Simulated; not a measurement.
# Au2Cs2Cl5Br, r2SCAN: a self-consistent calculation at fixed positions

Program: an electronic-structure code (development build), plane waves with its own PAW datasets. The cell is a crystal's, with a point defect. It was generated, and needn't be a real material.

## Input

Lengths are in Å, energies in eV and positions fractional. Keys for the starting density, mixing and convergence are left out.

```yaml
crystal:
  lattice:
    - [0.091077, 7.819656, -0.028842]
    - [7.698829, 0.091077, 0.033725]
    - [3.870481, 3.976295, -5.693994]
  atoms:
    - { symbol: Au, position: [0.006771, 0.007772, 0.988334] }
    - { symbol: Au, position: [0.508509, 0.501939, 0.990593] }
    - { symbol: Cs, position: [0.750874, 0.238397, 0.509862] }
    - { symbol: Cs, position: [0.23944, 0.746396, 0.513238] }
    - { symbol: Cl, position: [0.288718, 0.295099, 0.416039] }
    - { symbol: Cl, position: [0.708486, 0.709355, 0.583164] }
    - { symbol: Cl, position: [0.231906, 0.233758, 0.989353] }
    - { symbol: Br, position: [0.222371, 0.75961, 0.010022] }
    - { symbol: Cl, position: [0.771059, 0.767863, 0.992762] }
    - { symbol: Cl, position: [0.776775, 0.240173, 0.004744] }
kpoints:
  mp_grid: { grid: [3, 3, 3], shift: [0.0, 0.0, 0.5] }
magnetization:
  spin_polarized: false
scf:
  occupations: { method: fermi_dirac }
  lower_state_search: "off"
hamiltonian:
  pseudopotentials: { kind: paw }
  xc: r2scan
basis:
  ecutwfc: 500
```

## Result

- Free energy: -45921.0273 eV per cell, -4592.1027 eV per atom (its zero depends on the PAW datasets)
- Energy extrapolated to zero smearing: -45921.0108 eV per cell
- Valence electrons: 98
- k-points at the start of the run: 14
- Spin: not polarised

Electrons near each atom are the smooth valence density's integral over a sphere (radii in Å: Au 1.40, Cs 1.40, Cl 1.28, Br 1.40). The spheres may overlap, only waves up to 11 Å⁻¹ are summed, and the values aren't ionic charges.

| Atom | Electrons |
|---|---|
| Au 1 | 17.63 |
| Au 2 | 17.71 |
| Cs 3 | 6.66 |
| Cs 4 | 6.66 |
| Cl 5 | 6.19 |
| Cl 6 | 6.23 |
| Cl 7 | 6.13 |
| Br 8 | 6.06 |
| Cl 9 | 6.12 |
| Cl 10 | 6.16 |

Long-wave Fourier components of the smooth valence density, as its integral over the cell times exp(-iG·r), in electrons:

| h k l | d, Å | Re | Im |
|---|---|---|---|
| 1 0 1 | 6.469 | -0.21 | 0.69 |
| 1 0 0 | 6.424 | 0.93 | 0.45 |
| 0 1 0 | 6.404 | -0.94 | -0.84 |
| 0 1 1 | 6.352 | -1.25 | -0.57 |
| 0 0 1 | 5.696 | 32.8 | 3.18 |
| 1 1 1 | 5.551 | 31.5 | -1.48 |
| 1 -1 0 | 5.421 | 32.0 | -0.08 |
| 1 1 0 | 3.977 | 28.7 | -1.34 |
| 1 1 2 | 3.973 | 28.8 | -0.83 |
| 1 -1 1 | 3.950 | 29.7 | 1.33 |
| 2 0 1 | 3.909 | 28.9 | -0.58 |
| 1 -1 -1 | 3.905 | 29.3 | -2.86 |
| 0 2 1 | 3.849 | 28.2 | 0.03 |
| 1 0 2 | 3.426 | 8.26 | 1.17 |

This state isn't known to be the ground state.
